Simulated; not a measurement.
# CdK2S4, PBE: a self-consistent calculation at fixed positions

Program: an electronic-structure code (development build), plane waves with its own PAW datasets. The cell is a crystal's, with a point defect. It was generated, and needn't be a real material.

## Input

Lengths are in Å, energies in eV and positions fractional. Keys for the starting density, mixing and convergence are left out.

```yaml
crystal:
  lattice:
    - [4.794463, 4.891382, 0.083189]
    - [5.027867, -5.121343, -0.087819]
    - [4.921011, -0.20003, -4.779062]
  atoms:
    - { symbol: Cd, position: [0.988724, 0.987505, 0.514424] }
    - { symbol: K, position: [0.811165, 0.218035, 0.979332] }
    - { symbol: K, position: [0.551744, 0.476105, 0.488385] }
    - { symbol: S, position: [0.613438, 0.858126, 0.970339] }
    - { symbol: S, position: [0.141446, 0.390788, 0.024105] }
    - { symbol: S, position: [0.319448, 0.076503, 0.578318] }
    - { symbol: S, position: [0.908375, 0.661908, 0.449489] }
kpoints:
  mp_grid: { grid: [3, 3, 4], shift: [0.0, 0.0, 0.0] }
magnetization:
  spin_polarized: false
scf:
  occupations: { method: fermi_dirac }
  lower_state_search: "off"
hamiltonian:
  pseudopotentials: { kind: paw }
  xc: pbe
basis:
  ecutwfc: 420
```

## Result

- Free energy: -14937.2154 eV per cell, -2133.8879 eV per atom (its zero depends on the PAW datasets)
- Energy extrapolated to zero smearing: -14936.9658 eV per cell
- Valence electrons: 62
- k-points at the start of the run: 19
- Spin: not polarised

Electrons near each atom are the smooth valence density's integral over a sphere (radii in Å: Cd 1.40, K 1.40, S 1.32). The spheres may overlap, only waves up to 11 Å⁻¹ are summed, and the values aren't ionic charges.

| Atom | Electrons |
|---|---|
| Cd 1 | 18.64 |
| K 2 | 7.88 |
| K 3 | 7.95 |
| S 4 | 5.04 |
| S 5 | 5.02 |
| S 6 | 4.98 |
| S 7 | 5.05 |

Long-wave Fourier components of the smooth valence density, as its integral over the cell times exp(-iG·r), in electrons:

| h k l | d, Å | Re | Im |
|---|---|---|---|
| 0 1 1 | 5.808 | -8.91 | -2.40 |
| 0 1 0 | 5.665 | 12.7 | -4.26 |
| 1 0 0 | 5.626 | 14.7 | 7.97 |
| 1 0 1 | 5.505 | -9.45 | 2.90 |
| 1 -1 0 | 5.000 | 17.8 | 0.55 |
| 1 1 1 | 4.907 | -16.3 | -0.54 |
| 0 0 1 | 4.775 | -16.0 | 2.75 |
| 0 2 1 | 3.587 | -25.3 | 6.90 |
| 1 -1 -1 | 3.515 | -24.3 | 18.0 |
| 1 1 2 | 3.424 | 14.2 | 0.09 |
| 2 0 1 | 3.423 | -23.5 | -6.63 |
| 1 1 0 | 3.420 | 13.8 | -0.33 |
| 1 -1 1 | 3.395 | -24.2 | 18.1 |
| 1 -2 -1 | 3.067 | -13.2 | -8.34 |

This state isn't known to be the ground state.
